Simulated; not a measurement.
# K4Ag2Sb2, PBE: a self-consistent calculation at fixed positions

Program: an electronic-structure code (development build), plane waves with its own PAW datasets. The cell matches entry 7209345 of the Crystallography Open Database, at 1.008 times its volume per atom.

## Input

Lengths are in Å, energies in eV and positions fractional. Keys for the starting density, mixing and convergence are left out.

```yaml
crystal:
  lattice:
    - [5.233855, 4.156001, 0.0]
    - [5.233855, -4.156001, 0.0]
    - [0.0, 0.0, -6.296668]
  atoms:
    - { symbol: K, position: [0.6822, 0.9744, 0.76] }
    - { symbol: K, position: [0.3178, 0.0256, 0.26] }
    - { symbol: K, position: [0.9744, 0.6822, 0.24] }
    - { symbol: K, position: [0.0256, 0.3178, 0.74] }
    - { symbol: Ag, position: [0.5023, 0.5023, 0.0] }
    - { symbol: Ag, position: [0.4977, 0.4977, 0.5] }
    - { symbol: Sb, position: [0.237, 0.763, 0.75] }
    - { symbol: Sb, position: [0.763, 0.237, 0.25] }
kpoints:
  mp_grid: { grid: [3, 3, 3], shift: [0.0, 0.0, 0.0] }
magnetization:
  spin_polarized: false
scf:
  occupations: { method: fermi_dirac }
  lower_state_search: "off"
hamiltonian:
  pseudopotentials: { kind: paw }
  xc: pbe
basis:
  ecutwfc: 420
```

## Result

- Free energy: -34304.5157 eV per cell, -4288.0645 eV per atom (its zero depends on the PAW datasets)
- Energy extrapolated to zero smearing: -34304.5152 eV per cell
- Valence electrons: 104
- k-points at the start of the run: 8
- Spin: not polarised

Electrons near each atom are the smooth valence density's integral over a sphere (radii in Å: K 1.40, Ag 1.40, Sb 1.40). The spheres may overlap, only waves up to 11 Å⁻¹ are summed, and the values aren't ionic charges.

| Atom | Electrons |
|---|---|
| K 1 | 7.84 |
| K 2 | 7.84 |
| K 3 | 7.84 |
| K 4 | 7.84 |
| Ag 5 | 18.05 |
| Ag 6 | 18.05 |
| Sb 7 | 13.17 |
| Sb 8 | 13.17 |

Long-wave Fourier components of the smooth valence density, as the integral over the cell of the density times exp(-iG·r), in electrons:

| h k l | d, Å | Re | Im |
|---|---|---|---|
| 0 1 0 | 6.509 | -23.6 | 0.00 |
| 1 0 0 | 6.509 | -23.6 | 0.00 |
| 1 1 0 | 5.234 | 42.2 | 0.00 |
| 0 1 1 | 4.526 | -13.5 | 1.35 |
| 0 1 -1 | 4.526 | 13.5 | 1.35 |
| 1 0 1 | 4.526 | 13.5 | 1.35 |
| 1 0 -1 | 4.526 | -13.5 | 1.35 |
| 1 -1 0 | 4.156 | 1.42 | 0.00 |
| 1 1 1 | 4.025 | 0.00 | 0.44 |
| 1 1 -1 | 4.025 | 0.00 | 0.44 |
| 1 -1 1 | 3.469 | -18.5 | 0.00 |
| 1 -1 -1 | 3.469 | 18.5 | 0.00 |
| 0 2 0 | 3.255 | 11.2 | 0.00 |
| 2 0 0 | 3.255 | 11.2 | 0.00 |

This state isn't known to be the ground state.
